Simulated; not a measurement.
# P4YClBi2, PBE: a self-consistent calculation at fixed positions

Program: an electronic-structure code (development build), plane waves with its own PAW datasets. The cell is a known structure type with other elements put in, at an estimated volume. It was generated, and needn't be a real material.

## Input

Lengths are in Å, energies in eV and positions fractional. Keys for the starting density, mixing and convergence are left out.

```yaml
crystal:
  lattice:
    - [4.23165, 0.0, 0.0]
    - [0.0, 4.23165, 0.0]
    - [0.0, 0.0, 9.767546]
  atoms:
    - { symbol: P, position: [0.5, 0.0, 0.846] }
    - { symbol: P, position: [0.0, 0.5, 0.846] }
    - { symbol: P, position: [0.5, 0.0, 0.154] }
    - { symbol: P, position: [0.0, 0.5, 0.154] }
    - { symbol: "Y", position: [0.0, 0.0, 0.0] }
    - { symbol: Cl, position: [0.0, 0.0, 0.5] }
    - { symbol: Bi, position: [0.5, 0.5, 0.7193] }
    - { symbol: Bi, position: [0.5, 0.5, 0.2807] }
kpoints:
  mp_grid: { grid: [4, 4, 2], shift: [0.0, 0.0, 0.5] }
magnetization:
  spin_polarized: false
scf:
  occupations: { method: fermi_dirac }
  lower_state_search: "off"
hamiltonian:
  pseudopotentials: { kind: paw }
  xc: pbe
basis:
  ecutwfc: 420
```

## Result

- Free energy: -32740.2808 eV per cell, -4092.5351 eV per atom (its zero depends on the PAW datasets)
- Energy extrapolated to zero smearing: -32740.2216 eV per cell
- Valence electrons: 68
- k-points at the start of the run: 6
- Spin: not polarised

Electrons near each atom are the smooth valence density's integral over a sphere (radii in Å: P 1.39, Y 1.40, Cl 1.28, Bi 1.40). The spheres may overlap, only waves up to 11 Å⁻¹ are summed, and the values aren't ionic charges.

| Atom | Electrons |
|---|---|
| P 1 | 4.84 |
| P 2 | 4.84 |
| P 3 | 4.84 |
| P 4 | 4.84 |
| Y 5 | 9.50 |
| Cl 6 | 6.12 |
| Bi 7 | 13.10 |
| Bi 8 | 13.10 |

Long-wave Fourier components of the smooth valence density, as its integral over the cell times exp(-iG·r), in electrons:

| h k l | d, Å | Re | Im |
|---|---|---|---|
| 0 0 1 | 9.768 | 8.41 | 0.00 |
| 0 0 2 | 4.884 | -12.3 | 0.00 |
| 0 1 0 | 4.232 | -8.38 | 0.00 |
| 1 0 0 | 4.232 | -8.38 | 0.00 |
| 0 1 1 | 3.883 | 5.95 | 0.00 |
| 0 1 -1 | 3.883 | 5.95 | 0.00 |
| 1 0 1 | 3.883 | 5.95 | 0.00 |
| 1 0 -1 | 3.883 | 5.95 | 0.00 |
| 0 0 3 | 3.256 | 2.88 | 0.00 |
| 0 1 2 | 3.198 | 25.2 | 0.00 |
| 0 1 -2 | 3.198 | 25.2 | 0.00 |
| 1 0 2 | 3.198 | 25.2 | 0.00 |
| 1 0 -2 | 3.198 | 25.2 | 0.00 |
| 1 1 0 | 2.992 | 17.3 | 0.00 |

This state isn't known to be the ground state.
